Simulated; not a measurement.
# S4Cs2Fe2PtTe2, a composed functional: a self-consistent calculation at fixed positions

Program: an electronic-structure code (development build), plane waves with its own PAW datasets. The cell is a stack of two films. It was generated, and needn't be a real material.

## Input

Lengths are in Å, energies in eV and positions fractional. Keys for the starting density, mixing and convergence are left out.

```yaml
crystal:
  lattice:
    - [5.164258, 0.004348, 0.012739]
    - [0.005762, 6.869017, 0.004317]
    - [0.020745, 0.005305, 8.470896]
  atoms:
    - { symbol: S, position: [0.170427, 0.806506, 0.352332] }
    - { symbol: S, position: [0.168417, 0.323318, 0.354823] }
    - { symbol: Cs, position: [0.661405, 0.065537, 0.114844] }
    - { symbol: Cs, position: [0.684765, 0.057583, 0.598148] }
    - { symbol: Fe, position: [0.405095, 0.558462, 0.356223] }
    - { symbol: Fe, position: [0.920428, 0.56846, 0.35117] }
    - { symbol: S, position: [0.671145, 0.567996, 0.577273] }
    - { symbol: S, position: [0.6689, 0.56889, 0.140942] }
    - { symbol: Pt, position: [0.066468, 0.9182, 0.870501] }
    - { symbol: Te, position: [0.318061, 0.241647, 0.874537] }
    - { symbol: Te, position: [0.795606, 0.581151, 0.867593] }
kpoints:
  mp_grid: { grid: [4, 3, 2], shift: [0.0, 0.5, 0.0] }
magnetization:
  spin_polarized: false
scf:
  occupations: { method: fermi_dirac }
  lower_state_search: "off"
hamiltonian:
  pseudopotentials: { kind: paw }
  xc: { exchange: r2scan, correlation: pbesol }
basis:
  ecutwfc: 500
```

## Result

- Free energy: -50566.7746 eV per cell, -4596.9795 eV per atom (its zero depends on the PAW datasets)
- Energy extrapolated to zero smearing: -50566.6324 eV per cell
- Valence electrons: 124
- k-points at the start of the run: 14
- Spin: not polarised

Electrons near each atom are the smooth valence density's integral over a sphere (radii in Å: S 1.32, Cs 1.40, Fe 1.40, Pt 1.40, Te 1.40). The spheres may overlap, only waves up to 11 Å⁻¹ are summed, and the values aren't ionic charges.

| Atom | Electrons |
|---|---|
| S 1 | 5.53 |
| S 2 | 5.58 |
| Cs 3 | 6.77 |
| Cs 4 | 6.74 |
| Fe 5 | 16.35 |
| Fe 6 | 16.32 |
| S 7 | 5.38 |
| S 8 | 5.52 |
| Pt 9 | 16.94 |
| Te 10 | 14.17 |
| Te 11 | 14.06 |

Long-wave Fourier components of the smooth valence density, as its integral over the cell times exp(-iG·r), in electrons:

| h k l | d, Å | Re | Im |
|---|---|---|---|
| 0 0 1 | 8.471 | 5.07 | -1.43 |
| 0 1 0 | 6.869 | -21.5 | 11.4 |
| 0 1 1 | 5.339 | 27.1 | 16.6 |
| 0 1 -1 | 5.332 | 10.3 | -30.8 |
| 1 0 0 | 5.164 | 7.31 | 3.62 |
| 1 0 1 | 4.419 | 3.52 | 5.30 |
| 1 0 -1 | 4.400 | 6.88 | -6.00 |
| 0 0 2 | 4.235 | -7.32 | 53.8 |
| 1 1 0 | 4.131 | -6.25 | 1.91 |
| 1 -1 0 | 4.125 | 19.4 | -25.6 |
| 1 1 1 | 3.720 | -1.10 | -5.31 |
| 1 -1 1 | 3.713 | 31.6 | -3.80 |
| 1 1 -1 | 3.706 | -6.99 | 0.68 |
| 1 -1 -1 | 3.704 | -5.22 | -33.2 |

This state isn't known to be the ground state.
